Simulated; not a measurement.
# S4Cs2Fe2, PBE: a self-consistent calculation at fixed positions

Program: an electronic-structure code (development build), plane waves with its own PAW datasets. The cell is disordered. It was generated, and needn't be a real material.

## Input

Lengths are in Å, energies in eV and positions fractional. Keys for the starting density, mixing and convergence are left out.

```yaml
crystal:
  lattice:
    - [5.534436, -0.197778, -1.497836]
    - [-0.605431, 5.800426, -0.623728]
    - [0.108901, -0.160381, 7.250294]
  atoms:
    - { symbol: S, position: [0.79766, 0.120499, 0.021118] }
    - { symbol: S, position: [0.109333, 0.646257, 0.723907] }
    - { symbol: Cs, position: [0.661625, 0.266678, 0.423972] }
    - { symbol: Cs, position: [0.074565, 0.772742, 0.288995] }
    - { symbol: Fe, position: [0.499806, 0.905689, 0.712766] }
    - { symbol: Fe, position: [0.684508, 0.537508, 0.864718] }
    - { symbol: S, position: [0.450844, 0.807759, 0.031156] }
    - { symbol: S, position: [0.270071, 0.277985, 0.717676] }
kpoints:
  mp_grid: { grid: [3, 3, 3], shift: [0.0, 0.5, 0.5] }
magnetization:
  spin_polarized: false
scf:
  occupations: { method: fermi_dirac }
  lower_state_search: "off"
hamiltonian:
  pseudopotentials: { kind: paw }
  xc: pbe
basis:
  ecutwfc: 420
```

## Result

- Free energy: -23906.9986 eV per cell, -2988.3748 eV per atom (its zero depends on the PAW datasets)
- Energy extrapolated to zero smearing: -23906.7483 eV per cell
- Valence electrons: 74
- k-points at the start of the run: 14
- Spin: not polarised

Electrons near each atom are the smooth valence density's integral over a sphere (radii in Å: S 1.32, Cs 1.40, Fe 1.40). The spheres may overlap, only waves up to 11 Å⁻¹ are summed, and the values aren't ionic charges.

| Atom | Electrons |
|---|---|
| S 1 | 5.11 |
| S 2 | 5.12 |
| Cs 3 | 6.71 |
| Cs 4 | 6.72 |
| Fe 5 | 15.21 |
| Fe 6 | 15.06 |
| S 7 | 5.14 |
| S 8 | 5.12 |

Long-wave Fourier components of the smooth valence density, as its integral over the cell times exp(-iG·r), in electrons:

| h k l | d, Å | Re | Im |
|---|---|---|---|
| 0 0 1 | 6.938 | 6.79 | 24.1 |
| 0 1 0 | 5.756 | -0.30 | 11.5 |
| 1 0 0 | 5.504 | -17.7 | 10.9 |
| 1 0 -1 | 5.000 | 0.02 | 26.9 |
| 0 1 -1 | 4.830 | 0.05 | 8.76 |
| 1 -1 0 | 4.297 | -12.6 | -5.14 |
| 0 1 1 | 4.115 | -11.9 | 1.45 |
| 1 0 1 | 3.847 | -4.91 | -7.85 |
| 1 -1 -1 | 3.800 | 10.0 | 1.78 |
| 1 1 -1 | 3.749 | -12.2 | 4.69 |
| 1 1 0 | 3.720 | -2.27 | -11.5 |
| 1 -1 1 | 3.522 | 4.30 | -0.31 |
| 0 0 2 | 3.469 | -13.5 | 7.01 |
| 1 0 -2 | 3.361 | 17.9 | 7.37 |

This state isn't known to be the ground state.
